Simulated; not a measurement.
# Ca2Cl2F2Sn3Rh3Er3, PBE: a self-consistent calculation at fixed positions

Program: an electronic-structure code (development build), plane waves with its own PAW datasets. The cell is a stack of two films. It was generated, and needn't be a real material.

## Input

Lengths are in Å, energies in eV and positions fractional. Keys for the starting density, mixing and convergence are left out.

```yaml
crystal:
  lattice:
    - [3.76011, -0.024952, 0.025909]
    - [-0.047019, 6.980909, 0.129562]
    - [0.073043, 0.19383, 10.339275]
  atoms:
    - { symbol: Ca, position: [0.392741, 0.319767, 0.092865] }
    - { symbol: Ca, position: [0.84299, 0.944407, 0.253865] }
    - { symbol: Cl, position: [0.370284, 0.777998, 0.091526] }
    - { symbol: Cl, position: [0.868358, 0.480167, 0.273267] }
    - { symbol: F, position: [0.331318, 0.126065, 0.257122] }
    - { symbol: F, position: [0.847275, 0.13054, 0.090738] }
    - { symbol: Sn, position: [0.89143, 0.634994, 0.902183] }
    - { symbol: Sn, position: [0.917606, 0.749177, 0.444745] }
    - { symbol: Sn, position: [0.927053, 0.139752, 0.604497] }
    - { symbol: Rh, position: [0.92594, 0.989471, 0.869904] }
    - { symbol: Rh, position: [0.944585, 0.51591, 0.653231] }
    - { symbol: Er, position: [0.357861, 0.803021, 0.702633] }
    - { symbol: Er, position: [0.447566, 0.40712, 0.446524] }
    - { symbol: Er, position: [0.39767, 0.290729, 0.80364] }
    - { symbol: Rh, position: [0.46152, 0.986324, 0.449766] }
kpoints:
  mp_grid: { grid: [5, 3, 2], shift: [0.5, 0.5, 0.0] }
magnetization:
  spin_polarized: false
scf:
  occupations: { method: fermi_dirac }
  lower_state_search: "off"
hamiltonian:
  pseudopotentials: { kind: paw }
  xc: pbe
basis:
  ecutwfc: 420
```

## Result

- Free energy: -80957.8800 eV per cell, -5397.1920 eV per atom (its zero depends on the PAW datasets)
- Energy extrapolated to zero smearing: -80957.0648 eV per cell
- Valence electrons: 207
- k-points at the start of the run: 16
- Spin: not polarised

Electrons near each atom are the smooth valence density's integral over a sphere (radii in Å: Ca 1.40, Cl 1.28, F 0.96, Sn 1.40, Rh 1.40, Er 1.40). The spheres may overlap, only waves up to 11 Å⁻¹ are summed, and the values aren't ionic charges.

| Atom | Electrons |
|---|---|
| Ca 1 | 8.63 |
| Ca 2 | 9.08 |
| Cl 3 | 6.27 |
| Cl 4 | 6.41 |
| F 5 | 6.77 |
| F 6 | 6.75 |
| Sn 7 | 12.46 |
| Sn 8 | 12.80 |
| Sn 9 | 12.54 |
| Rh 10 | 16.30 |
| Rh 11 | 16.52 |
| Er 12 | 20.29 |
| Er 13 | 20.26 |
| Er 14 | 20.22 |
| Rh 15 | 16.67 |

Long-wave Fourier components of the smooth valence density, as its integral over the cell times exp(-iG·r), in electrons:

| h k l | d, Å | Re | Im |
|---|---|---|---|
| 0 0 1 | 10.333 | -27.3 | 29.4 |
| 0 1 0 | 6.977 | 8.76 | -4.49 |
| 0 1 1 | 5.885 | -0.40 | -11.6 |
| 0 1 -1 | 5.684 | 12.6 | 2.19 |
| 0 0 2 | 5.167 | -5.85 | 13.5 |
| 0 1 2 | 4.228 | -5.79 | 4.32 |
| 0 1 -2 | 4.080 | -2.97 | -2.19 |
| 1 0 0 | 3.760 | -4.84 | -4.82 |
| 1 0 1 | 3.549 | 21.6 | 14.3 |
| 1 0 -1 | 3.517 | 3.93 | -5.30 |
| 0 2 0 | 3.488 | 3.99 | 15.2 |
| 0 0 3 | 3.444 | -17.6 | -21.9 |
| 0 2 1 | 3.343 | -15.3 | -28.1 |
| 1 -1 0 | 3.329 | 11.6 | -17.8 |

This state isn't known to be the ground state.
